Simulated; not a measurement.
# ScZn, HSE06: a self-consistent calculation at fixed positions

Program: an electronic-structure code (development build), plane waves with its own PAW datasets. The cell is a crystal's, with a point defect. It was generated, and needn't be a real material.

## Input

Lengths are in Å, energies in eV and positions fractional. Keys for the starting density, mixing and convergence are left out.

```yaml
crystal:
  lattice:
    - [3.352467, -0.002251, 0.009653]
    - [-0.002251, 3.327172, -0.015056]
    - [0.009653, -0.015056, 3.300653]
  atoms:
    - { symbol: Sc, position: [0.498942, 0.468711, 0.475912] }
    - { symbol: Zn, position: [0.957427, 0.998629, 0.037761] }
kpoints:
  mp_grid: { grid: [4, 4, 4], shift: [0, 0, 0] }
magnetization:
  spin_polarized: false
scf:
  occupations: { method: fermi_dirac, width: 0.0125 }
hamiltonian:
  pseudopotentials: { kind: paw }
  xc: hse06
basis:
  ecutwfc: 420
```

## Result

The hybrid ran on the mesh above. Its free energy and density were then corrected to a 5×5×5 mesh, by adding the change that a PBE run showed between the two meshes.

- Free energy: -5455.4310 eV per cell, -2727.7155 eV per atom (its zero depends on the PAW datasets)
- Valence electrons: 23
- k-points at the start of the run: 36
- Spin: not polarised

Electrons near each atom are the smooth valence density's integral over a sphere (radii in Å: Sc 1.40, Zn 1.40). The spheres may overlap, only waves up to 11 Å⁻¹ are summed, and the values aren't ionic charges.

| Atom | Electrons |
|---|---|
| Sc 1 | 9.49 |
| Zn 2 | 11.40 |

Long-wave Fourier components of the smooth valence density, as its integral over the cell times exp(-iG·r), in electrons:

| h k l | d, Å | Re | Im |
|---|---|---|---|
| 1 0 0 | 3.352 | 1.84 | 2.35 |
| 0 1 0 | 3.327 | 2.32 | -1.27 |
| 0 0 1 | 3.300 | 2.03 | -3.16 |
| 1 -1 0 | 2.363 | 11.8 | 0.94 |
| 1 1 0 | 2.360 | 11.8 | 2.96 |
| 1 0 1 | 2.359 | 12.1 | 0.99 |
| 0 1 -1 | 2.354 | 11.9 | 1.98 |
| 1 0 -1 | 2.345 | 11.1 | 2.80 |
| 0 1 1 | 2.333 | 11.6 | 0.02 |
| 1 -1 1 | 1.931 | 2.22 | 0.29 |
| 1 1 -1 | 1.922 | 1.44 | 2.80 |
| 1 1 1 | 1.918 | 2.46 | -1.11 |
| 1 -1 -1 | 1.912 | 1.70 | 4.19 |
| 2 0 0 | 1.676 | 7.76 | 2.83 |

This state isn't known to be the ground state.
